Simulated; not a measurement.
# Si2Ni6, r2SCAN: a self-consistent calculation at fixed positions

Program: an electronic-structure code (development build), plane waves with its own PAW datasets. The cell is strained, with displaced atoms. It was generated, and needn't be a real material.

## Input

Lengths are in Å, energies in eV and positions fractional. Keys for the starting density, mixing and convergence are left out.

```yaml
crystal:
  lattice:
    - [3.524292, -0.053126, -3.437798]
    - [-0.013827, 3.51424, 0.039299]
    - [3.559485, 0.025472, 3.472991]
  atoms:
    - { symbol: Si, position: [0.007148, 0.992235, 0.981135] }
    - { symbol: Si, position: [0.471433, 0.983592, 0.507707] }
    - { symbol: Ni, position: [0.275142, 0.484597, 0.762369], spin: 2.0 }
    - { symbol: Ni, position: [0.766204, 0.486379, 0.281816], spin: -2.0 }
    - { symbol: Ni, position: [0.990828, 0.005818, 0.515033], spin: 2.0 }
    - { symbol: Ni, position: [0.477374, 0.989686, 0.002121], spin: -2.0 }
    - { symbol: Ni, position: [0.274575, 0.491347, 0.251452], spin: 2.0 }
    - { symbol: Ni, position: [0.776019, 0.529061, 0.753999], spin: -2.0 }
kpoints:
  mp_grid: { grid: [4, 5, 4], shift: [0.5, 0.0, 0.0] }
magnetization:
  spin_polarized: true
scf:
  occupations: { method: fermi_dirac }
hamiltonian:
  pseudopotentials: { kind: paw }
  xc: r2scan
basis:
  ecutwfc: 500
```

## Result

- Free energy: -36352.6268 eV per cell, -4544.0783 eV per atom (its zero depends on the PAW datasets)
- Energy extrapolated to zero smearing: -36352.5585 eV per cell
- Valence electrons: 116
- k-points at the start of the run: 40
- Spin: collinear, with every site's spin moment under 0.01 μB

Electrons near each atom are the smooth valence density's integral over a sphere (radii in Å: Si 1.40, Ni 1.38). The spheres may overlap, only waves up to 11 Å⁻¹ are summed, and the values aren't ionic charges.

| Atom | Electrons |
|---|---|
| Si 1 | 3.86 |
| Si 2 | 3.85 |
| Ni 3 | 18.35 |
| Ni 4 | 18.06 |
| Ni 5 | 18.26 |
| Ni 6 | 18.20 |
| Ni 7 | 18.20 |
| Ni 8 | 18.19 |

Long-wave Fourier components of the smooth valence density, as its integral over the cell times exp(-iG·r), in electrons:

| h k l | d, Å | Re | Im |
|---|---|---|---|
| 0 0 1 | 4.971 | -1.64 | 2.00 |
| 1 0 0 | 4.921 | -0.58 | -1.83 |
| 1 0 1 | 3.542 | -26.7 | -3.62 |
| 0 1 0 | 3.514 | -25.8 | -0.14 |
| 1 0 -1 | 3.455 | -26.0 | -8.74 |
| 1 -1 0 | 2.889 | 3.92 | -0.45 |
| 0 1 1 | 2.884 | -1.51 | 2.76 |
| 0 1 -1 | 2.855 | 4.39 | 0.25 |
| 1 1 0 | 2.831 | -2.27 | -2.01 |
| 1 -1 1 | 2.504 | -22.3 | 5.20 |
| 1 -1 -1 | 2.492 | -23.3 | -3.65 |
| 0 0 2 | 2.486 | -22.7 | 5.00 |
| 1 1 1 | 2.484 | -23.9 | -2.78 |
| 2 0 0 | 2.461 | -22.0 | 18.9 |

This state isn't known to be the ground state.
